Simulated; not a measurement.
# Sr2BTaO6, a composed functional: a self-consistent calculation at fixed positions

Program: an electronic-structure code (development build), plane waves with its own PAW datasets. The cell is a known structure type with other elements put in, then strained and with its atoms displaced. It was generated, and needn't be a real material.

## Input

Lengths are in Å, energies in eV and positions fractional. Keys for the starting density, mixing and convergence are left out.

```yaml
crystal:
  lattice:
    - [-0.076815, 5.57934, 0.083549]
    - [5.331263, -0.076815, 0.082051]
    - [2.569131, 2.692109, -3.692537]
  atoms:
    - { symbol: Sr, position: [0.751445, 0.257563, 0.495418] }
    - { symbol: Sr, position: [0.247176, 0.741989, 0.517022] }
    - { symbol: B, position: [0.001639, 0.99572, 0.010402] }
    - { symbol: Ta, position: [0.505302, 0.501377, 0.985223] }
    - { symbol: O, position: [0.250703, 0.251856, 0.493818] }
    - { symbol: O, position: [0.758566, 0.748759, 0.493539] }
    - { symbol: O, position: [0.235165, 0.275194, 0.999682] }
    - { symbol: O, position: [0.270833, 0.772252, 0.997836] }
    - { symbol: O, position: [0.782187, 0.734171, 0.976614] }
    - { symbol: O, position: [0.735247, 0.225458, 0.018961] }
kpoints:
  mp_grid: { grid: [4, 4, 5], shift: [0.5, 0.5, 0.0] }
magnetization:
  spin_polarized: false
scf:
  occupations: { method: fermi_dirac }
  lower_state_search: "off"
hamiltonian:
  pseudopotentials: { kind: paw }
  xc:
    exchange: { pbe: { weight: 1.0, kappa: 0.68, mu: 0.1867 } }
    correlation: lyp
basis:
  ecutwfc: 420
```

## Result

- Free energy: -20467.6972 eV per cell, -2046.7697 eV per atom (its zero depends on the PAW datasets)
- Energy extrapolated to zero smearing: -20467.6972 eV per cell
- Valence electrons: 72
- k-points at the start of the run: 40
- Spin: not polarised

Electrons near each atom are the smooth valence density's integral over a sphere (radii in Å: Sr 1.40, B 1.15, Ta 1.40, O 0.95). The spheres may overlap, only waves up to 11 Å⁻¹ are summed, and the values aren't ionic charges.

| Atom | Electrons |
|---|---|
| Sr 1 | 8.12 |
| Sr 2 | 8.14 |
| B 3 | 2.30 |
| Ta 4 | 12.64 |
| O 5 | 5.76 |
| O 6 | 5.82 |
| O 7 | 5.81 |
| O 8 | 5.74 |
| O 9 | 5.77 |
| O 10 | 5.74 |

Long-wave Fourier components of the smooth valence density, as its integral over the cell times exp(-iG·r), in electrons:

| h k l | d, Å | Re | Im |
|---|---|---|---|
| 1 0 0 | 4.553 | -6.51 | 0.20 |
| 1 0 1 | 4.418 | -6.43 | -0.55 |
| 0 1 0 | 4.418 | -7.79 | 0.17 |
| 0 1 1 | 4.289 | -8.48 | -0.86 |
| 1 -1 0 | 3.909 | 7.50 | -0.56 |
| 1 1 1 | 3.797 | 7.67 | 0.28 |
| 0 0 1 | 3.773 | 7.80 | 0.93 |
| 2 0 1 | 2.788 | 6.96 | 0.74 |
| 1 1 0 | 2.737 | 6.12 | 0.71 |
| 1 -1 1 | 2.716 | 6.11 | 0.98 |
| 1 -1 -1 | 2.713 | 5.71 | -0.76 |
| 0 2 1 | 2.664 | 6.68 | 0.62 |
| 1 1 2 | 2.620 | 5.66 | -1.74 |
| 2 -1 0 | 2.383 | 0.13 | -0.04 |

This state isn't known to be the ground state.
